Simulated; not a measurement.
# CdK4Se2, Hartree-Fock: a self-consistent calculation at fixed positions

Program: an electronic-structure code (development build), plane waves with its own PAW datasets. The cell is a known structure type with other elements put in, at an estimated volume. It was generated, and needn't be a real material.

## Input

Lengths are in Å, energies in eV and positions fractional. Keys for the starting density, mixing and convergence are left out.

```yaml
crystal:
  lattice:
    - [3.258355, 5.643635, 0.0]
    - [-3.258355, 5.643635, 0.0]
    - [-3.258355, 1.881208, 10.31784]
  atoms:
    - { symbol: Cd, position: [0.0, 0.0, 0.0] }
    - { symbol: K, position: [0.3921, 0.2158, 0.1763] }
    - { symbol: K, position: [0.6079, 0.7842, 0.8237] }
    - { symbol: Se, position: [0.0884, 0.8232, 0.2652] }
    - { symbol: Se, position: [0.9116, 0.1768, 0.7348] }
    - { symbol: K, position: [0.208, 0.584, 0.624] }
    - { symbol: K, position: [0.792, 0.416, 0.376] }
kpoints:
  mp_grid: { grid: [2, 2, 1], shift: [0, 0, 0] }
magnetization:
  spin_polarized: false
scf:
  occupations: { method: fermi_dirac }
hamiltonian:
  pseudopotentials: { kind: paw }
  xc: hf
total_charge: 1
basis:
  ecutwfc: 420
```

## Result

The hybrid ran on the mesh above. Its free energy and density were then corrected to a 3×4×2 mesh, by adding the change that a PBE run showed between the two meshes.

- Free energy: -25152.8824 eV per cell, -3593.2689 eV per atom (its zero depends on the PAW datasets)
- Valence electrons: 87
- k-points at the start of the run: 3
- Spin: not polarised

Electrons near each atom are the smooth valence density's integral over a sphere (radii in Å: Cd 1.40, K 1.40, Se 1.40). The spheres may overlap, only waves up to 11 Å⁻¹ are summed, and the values aren't ionic charges.

| Atom | Electrons |
|---|---|
| Cd 1 | 18.49 |
| K 2 | 7.77 |
| K 3 | 7.77 |
| Se 4 | 14.84 |
| Se 5 | 14.84 |
| K 6 | 7.76 |
| K 7 | 7.76 |

Long-wave Fourier components of the smooth valence density, as its integral over the cell times exp(-iG·r), in electrons:

| h k l | d, Å | Re | Im |
|---|---|---|---|
| 0 0 1 | 10.318 | 11.7 | 0.00 |
| 0 1 1 | 5.552 | 34.5 | 0.00 |
| 1 0 0 | 5.552 | 34.6 | 0.00 |
| 1 1 0 | 5.552 | 34.6 | 0.00 |
| 0 1 0 | 5.302 | 20.6 | 0.00 |
| 1 0 -1 | 5.302 | 20.7 | 0.00 |
| 1 1 1 | 5.302 | 20.7 | 0.00 |
| 0 0 2 | 5.159 | -19.2 | 0.00 |
| 0 1 2 | 4.560 | -5.57 | 0.00 |
| 1 1 -1 | 4.560 | -5.52 | 0.00 |
| 1 0 1 | 4.560 | -5.52 | 0.00 |
| 0 1 -1 | 4.171 | 15.9 | 0.00 |
| 1 0 -2 | 4.171 | 15.9 | 0.00 |
| 1 1 2 | 4.171 | 15.9 | 0.00 |

This state isn't known to be the ground state.
